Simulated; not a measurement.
# K2Al2F8, PBE: a self-consistent calculation at fixed positions

Program: an electronic-structure code (development build), plane waves with its own PAW datasets. The cell is strained, with displaced atoms. It was generated, and needn't be a real material.

## Input

Lengths are in Å, energies in eV and positions fractional. Keys for the starting density, mixing and convergence are left out.

```yaml
crystal:
  lattice:
    - [5.040324, 0.028923, -0.035299]
    - [0.028923, 5.025022, -0.03383]
    - [-0.043097, -0.041304, 6.274221]
  atoms:
    - { symbol: K, position: [0.99368, 0.499034, 0.503736] }
    - { symbol: K, position: [0.493656, 0.008842, 0.504742] }
    - { symbol: Al, position: [0.01215, 0.003103, 0.004778] }
    - { symbol: Al, position: [0.496655, 0.505085, 0.998721] }
    - { symbol: F, position: [0.999169, 0.994963, 0.288251] }
    - { symbol: F, position: [0.505291, 0.500522, 0.714903] }
    - { symbol: F, position: [0.992081, 0.000948, 0.71564] }
    - { symbol: F, position: [0.50296, 0.501266, 0.28501] }
    - { symbol: F, position: [0.299694, 0.794375, 0.003493] }
    - { symbol: F, position: [0.204752, 0.288918, 0.992784] }
    - { symbol: F, position: [0.701, 0.205422, 0.002606] }
    - { symbol: F, position: [0.793304, 0.715641, 0.996648] }
kpoints:
  mp_grid: { grid: [4, 4, 3], shift: [0.5, 0.0, 0.0] }
magnetization:
  spin_polarized: false
scf:
  occupations: { method: fermi_dirac }
  lower_state_search: "off"
hamiltonian:
  pseudopotentials: { kind: paw }
  xc: pbe
basis:
  ecutwfc: 420
```

## Result

- Free energy: -10635.1141 eV per cell, -886.2595 eV per atom (its zero depends on the PAW datasets)
- Energy extrapolated to zero smearing: -10635.1141 eV per cell
- Valence electrons: 80
- k-points at the start of the run: 24
- Spin: not polarised

Electrons near each atom are the smooth valence density's integral over a sphere (radii in Å: K 1.40, Al 1.40, F 0.96). The spheres may overlap, only waves up to 11 Å⁻¹ are summed, and the values aren't ionic charges.

| Atom | Electrons |
|---|---|
| K 1 | 7.81 |
| K 2 | 7.81 |
| Al 3 | 4.82 |
| Al 4 | 4.76 |
| F 5 | 6.77 |
| F 6 | 6.77 |
| F 7 | 6.76 |
| F 8 | 6.76 |
| F 9 | 6.85 |
| F 10 | 6.84 |
| F 11 | 6.82 |
| F 12 | 6.82 |

Long-wave Fourier components of the smooth valence density, as the integral over the cell of the density times exp(-iG·r), in electrons:

| h k l | d, Å | Re | Im |
|---|---|---|---|
| 0 0 1 | 6.273 | 9.33 | 0.59 |
| 1 0 0 | 5.040 | -0.40 | 0.65 |
| 0 1 0 | 5.024 | 0.61 | -0.13 |
| 1 0 -1 | 3.956 | -0.22 | -0.30 |
| 0 1 -1 | 3.947 | 0.06 | 0.49 |
| 1 0 1 | 3.903 | -0.72 | 0.01 |
| 0 1 1 | 3.897 | 0.94 | 0.27 |
| 1 1 0 | 3.579 | 11.8 | -0.06 |
| 1 -1 0 | 3.538 | 12.3 | -0.58 |
| 0 0 2 | 3.137 | 13.4 | -0.03 |
| 1 1 -1 | 3.134 | 4.48 | 0.98 |
| 1 1 1 | 3.083 | 4.34 | -0.64 |
| 1 -1 -1 | 3.082 | 5.17 | 0.62 |
| 1 -1 1 | 3.081 | 4.37 | 1.18 |

This state isn't known to be the ground state.
